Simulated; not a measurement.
# Co6N3, r2SCAN +U: a self-consistent calculation at fixed positions

Program: an electronic-structure code (development build), plane waves with its own PAW datasets. The cell is a known structure type with other elements put in, at an estimated volume. It was generated, and needn't be a real material.

## Input

Lengths are in Å, energies in eV and positions fractional. Keys for the starting density, mixing and convergence are left out.

```yaml
crystal:
  lattice:
    - [2.354198, 4.077579, 0.0]
    - [-2.354189, 4.077579, 0.0]
    - [0.0, 0.0, 4.381855]
  atoms:
    - { symbol: Co, position: [0.333, 0.667, 0.2491], spin: 3.0 }
    - { symbol: Co, position: [0.0, 0.333, 0.2491], spin: 3.0 }
    - { symbol: Co, position: [0.667, 0.0, 0.2491], spin: 3.0 }
    - { symbol: Co, position: [0.0, 0.667, 0.7509], spin: 3.0 }
    - { symbol: Co, position: [0.667, 0.333, 0.7509], spin: 3.0 }
    - { symbol: Co, position: [0.333, 0.0, 0.7509], spin: 3.0 }
    - { symbol: "N", position: [0.3333, 0.3334, 0.5] }
    - { symbol: "N", position: [0.6667, 0.6666, 0.5] }
    - { symbol: "N", position: [0.0, 0.0, 0.0] }
kpoints:
  mp_grid: { grid: [5, 5, 4], shift: [0.0, 0.0, 0.0] }
magnetization:
  spin_polarized: true
scf:
  occupations: { method: fermi_dirac, width: 0.0179 }
hamiltonian:
  pseudopotentials: { kind: paw }
  xc: r2scan
  hubbard:
    projectors: all-electron-ortho-atomic
    sites: [{ species: Co, l: d, u_eff: 1.36 }]
basis:
  ecutwfc: 500
```

## Result

- Free energy: -31936.6529 eV per cell, -3548.5170 eV per atom (its zero depends on the PAW datasets)
- Energy extrapolated to zero smearing: -31936.6512 eV per cell
- Valence electrons: 117
- k-points at the start of the run: 51 (the crystal's symmetry wasn't imposed)
- Spin: collinear
- Total spin moment of the cell: about 2.8 μB

Electrons near each atom are the smooth valence density's integral over a sphere (radii in Å: Co 1.39, N 1.02). The spheres may overlap, only waves up to 11 Å⁻¹ are summed, and the values aren't ionic charges. The spin moments are the program's own, from other spheres that don't overlap.

| Atom | Electrons | Spin moment, μB |
|---|---|---|
| Co 1 | 17.37 | 1.96 |
| Co 2 | 17.37 | 1.96 |
| Co 3 | 17.37 | 1.96 |
| Co 4 | 17.47 | -1.19 |
| Co 5 | 17.47 | -1.19 |
| Co 6 | 17.47 | -1.19 |
| N 7 | 5.21 | 0.21 |
| N 8 | 5.21 | 0.21 |
| N 9 | 5.18 | -0.03 |

Long-wave Fourier components of the smooth valence density, as the integral over the cell of the density times exp(-iG·r), in electrons:

| h k l | d, Å | Re | Im |
|---|---|---|---|
| 0 0 1 | 4.382 | -3.66 | 0.10 |
| 1 0 0 | 4.078 | 0.05 | 0.00 |
| 0 1 0 | 4.078 | 0.04 | 0.00 |
| 1 1 0 | 4.078 | 0.05 | 0.00 |
| 1 0 1 | 2.985 | 6.61 | 0.00 |
| 1 0 -1 | 2.985 | 6.61 | 0.00 |
| 0 1 1 | 2.985 | 6.61 | 0.00 |
| 0 1 -1 | 2.985 | 6.61 | 0.00 |
| 1 1 1 | 2.985 | 6.61 | 0.00 |
| 1 1 -1 | 2.985 | 6.61 | 0.00 |
| 1 -1 0 | 2.354 | -24.6 | -0.22 |
| 2 1 0 | 2.354 | -24.6 | 0.22 |
| 1 2 0 | 2.354 | -24.6 | -0.22 |
| 0 0 2 | 2.191 | -54.7 | -0.05 |

This state isn't known to be the ground state.
